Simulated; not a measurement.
# B2N3Ce3Rh2, r2SCAN: a self-consistent calculation at fixed positions

Program: an electronic-structure code (development build), plane waves with its own PAW datasets. The cell is a known structure type with other elements put in, then strained and with its atoms displaced. It was generated, and needn't be a real material.

## Input

Lengths are in Å, energies in eV and positions fractional. Keys for the starting density, mixing and convergence are left out.

```yaml
crystal:
  lattice:
    - [-0.036705, 3.687295, -0.005333]
    - [3.680871, -0.036705, 0.011199]
    - [1.790373, 1.840396, -10.254758]
  atoms:
    - { symbol: B, position: [0.220617, 0.20113, 0.603079] }
    - { symbol: B, position: [0.802383, 0.823171, 0.384091] }
    - { symbol: "N", position: [0.099716, 0.110885, 0.780326] }
    - { symbol: "N", position: [0.859841, 0.887532, 0.227687] }
    - { symbol: Ce, position: [0.380827, 0.375531, 0.252332] }
    - { symbol: Ce, position: [0.621191, 0.623375, 0.750957] }
    - { symbol: "N", position: [0.487456, 0.513038, 0.998948] }
    - { symbol: Ce, position: [0.011456, 0.98193, 0.996015] }
    - { symbol: Rh, position: [0.250481, 0.717518, 0.504074] }
    - { symbol: Rh, position: [0.770602, 0.265942, 0.491902] }
kpoints:
  mp_grid: { grid: [5, 5, 2], shift: [0.0, 0.0, 0.5] }
magnetization:
  spin_polarized: false
scf:
  occupations: { method: fermi_dirac }
  lower_state_search: standard
hamiltonian:
  pseudopotentials: { kind: paw }
  xc: r2scan
basis:
  ecutwfc: 500
```

## Result

- Free energy: -34079.1588 eV per cell, -3407.9159 eV per atom (its zero depends on the PAW datasets)
- Energy extrapolated to zero smearing: -34078.9573 eV per cell
- Valence electrons: 91
- k-points at the start of the run: 25
- Spin: not polarised

Electrons near each atom are the smooth valence density's integral over a sphere (radii in Å: B 1.15, N 1.02, Ce 1.40, Rh 1.40). The spheres may overlap, only waves up to 11 Å⁻¹ are summed, and the values aren't ionic charges.

| Atom | Electrons |
|---|---|
| B 1 | 3.17 |
| B 2 | 3.32 |
| N 3 | 4.89 |
| N 4 | 4.96 |
| Ce 5 | 9.36 |
| Ce 6 | 9.33 |
| N 7 | 4.77 |
| Ce 8 | 9.46 |
| Rh 9 | 16.94 |
| Rh 10 | 16.93 |

Long-wave Fourier components of the smooth valence density, as its integral over the cell times exp(-iG·r), in electrons:

| h k l | d, Å | Re | Im |
|---|---|---|---|
| 0 0 1 | 10.258 | -19.6 | -0.32 |
| 0 0 2 | 5.129 | 17.4 | 2.06 |
| 1 0 1 | 3.630 | 0.92 | 0.13 |
| 1 0 0 | 3.627 | 1.38 | -0.13 |
| 0 1 0 | 3.626 | -2.99 | 0.72 |
| 0 1 1 | 3.619 | 3.39 | 1.22 |
| 0 0 3 | 3.419 | -16.1 | 0.08 |
| 0 1 -1 | 3.249 | 6.76 | 1.26 |
| 1 0 2 | 3.249 | 2.64 | -0.93 |
| 1 0 -1 | 3.241 | -0.20 | -0.90 |
| 0 1 2 | 3.232 | 0.84 | 1.00 |
| 0 1 -2 | 2.748 | -2.23 | -0.14 |
| 1 0 3 | 2.746 | 3.00 | -0.75 |
| 1 0 -2 | 2.739 | 5.33 | -2.28 |

This state isn't known to be the ground state.
